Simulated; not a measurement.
# CuCd2P2O8, a composed functional +U: a self-consistent calculation at fixed positions

Program: an electronic-structure code (development build), plane waves with its own PAW datasets. The cell is a slab in vacuum. It was generated, and needn't be a real material.

## Input

Lengths are in Å, energies in eV and positions fractional. Keys for the starting density, mixing and convergence are left out.

```yaml
crystal:
  lattice:
    - [8.401775, 0.0, 0.0]
    - [-3.148463, 6.676821, 0.0]
    - [0.0, 0.0, 14.140687]
  atoms:
    - { symbol: Cu, position: [0.813701, 0.861385, 0.070345] }
    - { symbol: Cd, position: [0.285052, 0.040988, 0.129348] }
    - { symbol: Cd, position: [0.366101, 0.683697, 0.002247] }
    - { symbol: P, position: [0.568775, 0.925677, 0.196977] }
    - { symbol: P, position: [0.58118, 0.440527, 0.130028] }
    - { symbol: O, position: [0.579956, 0.262081, 0.058422] }
    - { symbol: O, position: [0.08479, 0.4456, 0.088688] }
    - { symbol: O, position: [0.419803, 0.364736, 0.177818] }
    - { symbol: O, position: [0.748666, 0.006864, 0.169795] }
    - { symbol: O, position: [0.050505, 0.098977, 0.066567] }
    - { symbol: O, position: [0.610262, 0.62041, 0.072541] }
    - { symbol: O, position: [0.402624, 0.859616, 0.152171] }
    - { symbol: O, position: [0.255286, 0.900661, 0.001574] }
kpoints:
  mp_grid: { grid: [3, 3, 1], shift: [0.5, 0.5, 0.0] }
magnetization:
  spin_polarized: true
scf:
  occupations: { method: fermi_dirac }
hamiltonian:
  pseudopotentials: { kind: paw }
  xc: { exchange: pbe, correlation: pbe }
  hubbard:
    projectors: all-electron-ortho-atomic
    sites: [{ species: Cu, l: d, u: 5.06, j: 0.44 }]
basis:
  ecutwfc: 420
```

## Result

- Free energy: -29167.7250 eV per cell, -2243.6712 eV per atom (its zero depends on the PAW datasets)
- Energy extrapolated to zero smearing: -29167.6423 eV per cell
- Valence electrons: 117
- k-points at the start of the run: 5
- Spin: collinear
- Total spin moment of the cell: about 3.0 μB

Electrons near each atom are the smooth valence density's integral over a sphere (radii in Å: Cu 1.40, Cd 1.40, P 1.39, O 0.95). The spheres may overlap, only waves up to 11 Å⁻¹ are summed, and the values aren't ionic charges. The spin moments are the program's own, from other spheres that don't overlap.

| Atom | Electrons | Spin moment, μB |
|---|---|---|
| Cu 1 | 18.72 | 0.25 |
| Cd 2 | 18.88 | 0.02 |
| Cd 3 | 18.48 | -0.01 |
| P 4 | 8.15 | 0.01 |
| P 5 | 8.81 | -0.03 |
| O 6 | 5.63 | -0.04 |
| O 7 | 5.13 | 1.42 |
| O 8 | 5.98 | -0.03 |
| O 9 | 5.91 | 0.07 |
| O 10 | 5.31 | 0.83 |
| O 11 | 5.93 | -0.01 |
| O 12 | 6.02 | 0.04 |
| O 13 | 5.44 | 0.45 |

Eigenvalues of the Hubbard occupation matrices (spin up; spin down):

- Cu 1 3d: 0.96 0.99 1.00 1.00 1.00; 0.76 0.98 0.98 0.99 1.00

Long-wave Fourier components of the smooth valence density, as the integral over the cell of the density times exp(-iG·r), in electrons:

| h k l | d, Å | Re | Im |
|---|---|---|---|
| 0 0 1 | 14.141 | 90.8 | -56.1 |
| 1 0 0 | 7.599 | -25.5 | -15.8 |
| 0 0 2 | 7.070 | 36.7 | -71.6 |
| 1 0 1 | 6.694 | -19.3 | -0.12 |
| 1 0 -1 | 6.694 | -13.4 | -26.5 |
| 0 1 0 | 6.677 | 26.5 | 21.7 |
| 1 -1 0 | 6.603 | 11.3 | 5.52 |
| 0 1 1 | 6.038 | 17.1 | 2.70 |
| 0 1 -1 | 6.038 | 16.9 | 41.3 |
| 1 -1 1 | 5.983 | 5.53 | -2.69 |
| 1 -1 -1 | 5.983 | 13.1 | 15.3 |
| 1 0 2 | 5.176 | -2.71 | 3.12 |
| 1 0 -2 | 5.176 | 1.50 | -17.2 |
| 0 1 2 | 4.854 | -0.32 | -1.10 |

This state isn't known to be the ground state.
